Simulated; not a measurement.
# Li2Cl8Gd2, PBE: a self-consistent calculation at fixed positions

Program: an electronic-structure code (development build), plane waves with its own PAW datasets. The cell matches entry 1535276 of the Crystallography Open Database, at 0.973 times its volume per atom.

## Input

Lengths are in Å, energies in eV and positions fractional. Keys for the starting density, mixing and convergence are left out.

```yaml
crystal:
  lattice:
    - [0.0, 6.404, 0.0]
    - [6.404, 0.0, 0.0]
    - [3.202, 3.202, -6.521418]
  atoms:
    - { symbol: Li, position: [0.375, 0.125, 0.75] }
    - { symbol: Li, position: [0.625, 0.875, 0.25] }
    - { symbol: Cl, position: [0.8758, 0.6733, 0.0894] }
    - { symbol: Cl, position: [0.1733, 0.0348, 0.5894] }
    - { symbol: Cl, position: [0.5348, 0.2373, 0.0894] }
    - { symbol: Cl, position: [0.7373, 0.3758, 0.5894] }
    - { symbol: Cl, position: [0.1242, 0.3267, 0.9106] }
    - { symbol: Cl, position: [0.8267, 0.9652, 0.4106] }
    - { symbol: Cl, position: [0.4652, 0.7627, 0.9106] }
    - { symbol: Cl, position: [0.2627, 0.6242, 0.4106] }
    - { symbol: Gd, position: [0.875, 0.625, 0.75] }
    - { symbol: Gd, position: [0.125, 0.375, 0.25] }
kpoints:
  mp_grid: { grid: [3, 3, 3], shift: [0.0, 0.0, 0.5] }
magnetization:
  spin_polarized: false
scf:
  occupations: { method: fermi_dirac }
  lower_state_search: "off"
hamiltonian:
  pseudopotentials: { kind: paw }
  xc: pbe
basis:
  ecutwfc: 420
```

## Result

- Free energy: -27719.6372 eV per cell, -2309.9698 eV per atom (its zero depends on the PAW datasets)
- Energy extrapolated to zero smearing: -27718.7967 eV per cell
- Valence electrons: 98
- k-points at the start of the run: 6
- Spin: not polarised

Electrons near each atom are the smooth valence density's integral over a sphere (radii in Å: Li 1.40, Cl 1.28, Gd 1.40). The spheres may overlap, only waves up to 11 Å⁻¹ are summed, and the values aren't ionic charges.

| Atom | Electrons |
|---|---|
| Li 1 | 2.88 |
| Li 2 | 2.88 |
| Cl 3 | 6.26 |
| Cl 4 | 6.26 |
| Cl 5 | 6.26 |
| Cl 6 | 6.26 |
| Cl 7 | 6.26 |
| Cl 8 | 6.26 |
| Cl 9 | 6.26 |
| Cl 10 | 6.26 |
| Gd 11 | 15.70 |
| Gd 12 | 15.70 |

Long-wave Fourier components of the smooth valence density, as the integral over the cell of the density times exp(-iG·r), in electrons:

| h k l | d, Å | Re | Im |
|---|---|---|---|
| 0 1 0 | 5.748 | -19.0 | 0.00 |
| 1 0 0 | 5.748 | 19.0 | 0.00 |
| 0 1 1 | 5.748 | -19.0 | 0.00 |
| 1 0 1 | 5.748 | -19.0 | 0.00 |
| 1 1 0 | 3.720 | -26.5 | 0.00 |
| 1 -1 1 | 3.720 | 26.5 | 0.00 |
| 1 -1 -1 | 3.720 | -26.5 | 0.00 |
| 1 1 2 | 3.720 | 26.5 | 0.00 |
| 0 1 -1 | 3.597 | 5.43 | 0.00 |
| 1 0 -1 | 3.597 | 5.43 | 0.00 |
| 0 1 2 | 3.597 | 5.43 | 0.00 |
| 1 0 2 | 3.597 | -5.43 | 0.00 |
| 0 0 2 | 3.261 | -12.5 | 0.00 |
| 0 2 1 | 3.202 | 3.29 | 0.00 |

This state isn't known to be the ground state. Spin polarisation was switched off, and a magnetic state may lie much lower.
